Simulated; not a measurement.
# Ca4Au4O4, PBE: a self-consistent calculation at fixed positions

Program: an electronic-structure code (development build), plane waves with its own PAW datasets. The cell is a known structure type with other elements put in, at an estimated volume. It was generated, and needn't be a real material.

## Input

Lengths are in Å, energies in eV and positions fractional. Keys for the starting density, mixing and convergence are left out.

```yaml
crystal:
  lattice:
    - [0.0, 0.0, 4.682669]
    - [4.846598, -4.846598, 2.341334]
    - [4.846598, 4.846598, -2.341334]
  atoms:
    - { symbol: Ca, position: [0.7615, 0.1615, 0.1615] }
    - { symbol: Ca, position: [0.077, 0.1615, 0.8385] }
    - { symbol: Ca, position: [0.7615, 0.8385, 0.8385] }
    - { symbol: Ca, position: [0.4, 0.8385, 0.1615] }
    - { symbol: Au, position: [0.0947, 0.5, 0.1894] }
    - { symbol: Au, position: [0.4053, 0.1894, 0.5] }
    - { symbol: Au, position: [0.4053, 0.5, 0.8106] }
    - { symbol: Au, position: [0.0947, 0.8106, 0.5] }
    - { symbol: O, position: [0.2607, 0.806, 0.806] }
    - { symbol: O, position: [0.9333, 0.806, 0.194] }
    - { symbol: O, position: [0.2607, 0.194, 0.194] }
    - { symbol: O, position: [0.5453, 0.194, 0.806] }
kpoints:
  mp_grid: { grid: [4, 3, 3], shift: [0.5, 0.5, 0.5] }
magnetization:
  spin_polarized: false
scf:
  occupations: { method: gaussian, width: 0.2977 }
  lower_state_search: "off"
hamiltonian:
  pseudopotentials: { kind: paw }
  xc: pbe
basis:
  ecutwfc: 420
```

## Result

- Free energy: -62136.6676 eV per cell, -5178.0556 eV per atom (its zero depends on the PAW datasets)
- Energy extrapolated to zero smearing: -62136.5297 eV per cell
- Valence electrons: 140
- k-points at the start of the run: 12
- Spin: not polarised

Electrons near each atom are the smooth valence density's integral over a sphere (radii in Å: Ca 1.40, Au 1.40, O 0.95). The spheres may overlap, only waves up to 11 Å⁻¹ are summed, and the values aren't ionic charges.

| Atom | Electrons |
|---|---|
| Ca 1 | 8.62 |
| Ca 2 | 8.62 |
| Ca 3 | 8.62 |
| Ca 4 | 8.62 |
| Au 5 | 17.89 |
| Au 6 | 17.89 |
| Au 7 | 17.89 |
| Au 8 | 17.89 |
| O 9 | 5.68 |
| O 10 | 5.68 |
| O 11 | 5.68 |
| O 12 | 5.68 |

Long-wave Fourier components of the smooth valence density, as its integral over the cell times exp(-iG·r), in electrons:

| h k l | d, Å | Re | Im |
|---|---|---|---|
| 0 0 1 | 6.854 | 4.39 | 0.00 |
| 0 1 0 | 6.854 | 4.39 | 0.00 |
| 0 1 1 | 4.847 | -12.1 | 0.00 |
| 0 1 -1 | 4.847 | -12.1 | 0.00 |
| 1 0 -1 | 4.216 | 0.65 | 32.9 |
| 1 1 0 | 4.216 | 0.65 | 32.9 |
| 1 1 -1 | 4.216 | 0.65 | -32.9 |
| 1 0 0 | 4.216 | 0.65 | -32.9 |
| 0 0 2 | 3.427 | -17.8 | 0.00 |
| 0 2 0 | 3.427 | -17.8 | 0.00 |
| 1 0 -2 | 3.181 | 0.35 | 8.94 |
| 1 2 0 | 3.181 | 0.35 | 8.94 |
| 1 0 1 | 3.181 | 0.35 | -8.95 |
| 1 1 1 | 3.181 | 0.35 | 8.95 |

This state isn't known to be the ground state.
